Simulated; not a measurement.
# Au3In3La3, r2SCAN: a self-consistent calculation at fixed positions

Program: an electronic-structure code (development build), plane waves with its own PAW datasets. The cell is strained, with displaced atoms. It was generated, and needn't be a real material.

## Input

Lengths are in Å, energies in eV and positions fractional. Keys for the starting density, mixing and convergence are left out.

```yaml
crystal:
  lattice:
    - [7.744565, 0.003809, -0.000896]
    - [-3.868984, 6.67035, -0.014342]
    - [-0.0005, -0.009537, 4.313347]
  atoms:
    - { symbol: Au, position: [0.020903, 0.99468, 0.496778] }
    - { symbol: In, position: [0.228334, 0.011544, 0.008284] }
    - { symbol: In, position: [0.723396, 0.714843, 0.987131] }
    - { symbol: In, position: [0.023266, 0.276668, 0.972199] }
    - { symbol: Au, position: [0.382857, 0.679947, 0.984328] }
    - { symbol: Au, position: [0.661423, 0.325603, 0.028965] }
    - { symbol: La, position: [0.584955, 0.998435, 0.508981] }
    - { symbol: La, position: [0.429962, 0.448821, 0.507286] }
    - { symbol: La, position: [0.004516, 0.599157, 0.457924] }
kpoints:
  mp_grid: { grid: [3, 3, 4], shift: [0.0, 0.5, 0.5] }
magnetization:
  spin_polarized: false
scf:
  occupations: { method: fermi_dirac, width: 0.0181 }
  lower_state_search: "off"
hamiltonian:
  pseudopotentials: { kind: paw }
  xc: r2scan
basis:
  ecutwfc: 500
```

## Result

- Free energy: -75126.1982 eV per cell, -8347.3554 eV per atom (its zero depends on the PAW datasets)
- Energy extrapolated to zero smearing: -75126.1938 eV per cell
- Valence electrons: 129
- k-points at the start of the run: 18
- Spin: not polarised

Electrons near each atom are the smooth valence density's integral over a sphere (radii in Å: Au 1.40, In 1.40, La 1.40). The spheres may overlap, only waves up to 11 Å⁻¹ are summed, and the values aren't ionic charges.

| Atom | Electrons |
|---|---|
| Au 1 | 17.97 |
| In 2 | 11.59 |
| In 3 | 11.71 |
| In 4 | 11.50 |
| Au 5 | 18.12 |
| Au 6 | 17.97 |
| La 7 | 8.19 |
| La 8 | 8.30 |
| La 9 | 8.20 |

Long-wave Fourier components of the smooth valence density, as its integral over the cell times exp(-iG·r), in electrons:

| h k l | d, Å | Re | Im |
|---|---|---|---|
| 1 0 0 | 6.701 | -0.42 | -0.45 |
| 1 -1 0 | 6.695 | 10.7 | -0.86 |
| 0 1 0 | 6.672 | 2.40 | 2.28 |
| 0 0 1 | 4.313 | 24.7 | -0.61 |
| 2 -1 0 | 3.872 | 24.2 | -7.10 |
| 1 1 0 | 3.859 | 25.0 | -16.8 |
| 1 -2 0 | 3.856 | 24.3 | -15.6 |
| 1 0 -1 | 3.631 | -20.0 | 2.94 |
| 0 1 -1 | 3.630 | -14.4 | -2.73 |
| 1 -1 1 | 3.629 | -16.8 | 5.09 |
| 1 0 1 | 3.623 | -16.1 | 1.95 |
| 1 -1 -1 | 3.623 | -4.09 | 0.44 |
| 0 1 1 | 3.615 | -17.9 | -1.50 |
| 2 0 0 | 3.351 | 10.1 | -10.2 |

This state isn't known to be the ground state.
